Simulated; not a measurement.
# O2SeNd2, LDA +U: a self-consistent calculation at fixed positions

Program: an electronic-structure code (development build), plane waves with its own PAW datasets. The cell matches entry 2310833 of the Crystallography Open Database, at 1.043 times its volume per atom.

## Input

Lengths are in Å, energies in eV and positions fractional. Keys for the starting density, mixing and convergence are left out.

```yaml
crystal:
  lattice:
    - [2.015835, 3.491527, 0.0]
    - [-2.015835, 3.491527, 0.0]
    - [0.0, 0.0, 7.084582]
  atoms:
    - { symbol: O, position: [0.3333, 0.3334, 0.62] }
    - { symbol: O, position: [0.6667, 0.6666, 0.38] }
    - { symbol: Se, position: [0.0, 0.0, 0.0] }
    - { symbol: Nd, position: [0.3333, 0.3334, 0.29], spin: 3, spin_axis: [0.0, 0.0, 1.0] }
    - { symbol: Nd, position: [0.6667, 0.6666, 0.71], spin: -3, spin_axis: [0.0, 0.0, 1.0] }
kpoints:
  mp_grid: { grid: [5, 5, 3], shift: [0.0, 0.0, 0.5] }
magnetization:
  noncollinear: true
  spin_orbit: false
scf:
  occupations: { method: fermi_dirac }
hamiltonian:
  pseudopotentials: { kind: paw }
  xc: lda
  hubbard:
    projectors: all-electron-ortho-atomic
    sites: [{ species: Nd, l: f, u_eff: 6.09 }]
basis:
  ecutwfc: 420
```

## Result

- Free energy: -20789.3827 eV per cell, -4157.8765 eV per atom (its zero depends on the PAW datasets)
- Energy extrapolated to zero smearing: -20789.3827 eV per cell
- Valence electrons: 56
- k-points at the start of the run: 40
- Spin: spinor wavefunctions
- Total spin moment of the cell: about (0.0, 0.0, 0.0) μB

Electrons near each atom are the smooth valence density's integral over a sphere (radii in Å: O 0.95, Se 1.40, Nd 1.40). The spheres may overlap, only waves up to 11 Å⁻¹ are summed, and the values aren't ionic charges. The spin moments are the program's own, under a smooth weight round each atom that overlaps its neighbours', so an atom can show some of a neighbour's spin and they needn't add up to the total.

| Atom | Electrons | Spin moment (x, y, z), μB |
|---|---|---|
| O 1 | 5.64 | 0.00, 0.00, -0.02 |
| O 2 | 5.64 | 0.00, 0.00, 0.02 |
| Se 3 | 15.13 | 0.00, 0.00, 0.00 |
| Nd 4 | 11.45 | 0.00, 0.00, 2.81 |
| Nd 5 | 11.45 | 0.00, 0.00, -2.81 |

Eigenvalues of the Hubbard occupation matrices (spin and orbital together):

- Nd 4 4f: 0.01 0.01 0.01 0.01 0.01 0.01 0.01 0.01 0.01 0.02 0.02 1.00 1.00 1.00
- Nd 5 4f: 0.01 0.01 0.01 0.01 0.01 0.01 0.01 0.01 0.01 0.02 0.02 1.00 1.00 1.00

Long-wave Fourier components of the smooth valence density, as its integral over the cell times exp(-iG·r), in electrons:

| h k l | d, Å | Re | Im |
|---|---|---|---|
| 0 0 1 | 7.085 | 0.62 | 0.00 |
| 0 0 2 | 3.542 | -0.94 | 0.00 |
| 0 1 0 | 3.491 | -0.76 | 0.00 |
| 1 1 0 | 3.491 | -0.75 | 0.00 |
| 1 0 0 | 3.491 | -0.75 | 0.00 |
| 0 1 1 | 3.132 | 10.5 | 0.00 |
| 0 1 -1 | 3.132 | 22.4 | 0.00 |
| 1 1 1 | 3.132 | 22.4 | 0.00 |
| 1 1 -1 | 3.132 | 10.5 | 0.00 |
| 1 0 1 | 3.132 | 10.5 | 0.00 |
| 1 0 -1 | 3.132 | 22.4 | 0.00 |
| 0 1 2 | 2.487 | 11.0 | 0.00 |
| 0 1 -2 | 2.487 | 16.1 | 0.00 |
| 1 0 2 | 2.487 | 11.0 | 0.00 |

This state isn't known to be the ground state. An open f shell has many self-consistent states, and a run often ends in a higher one.
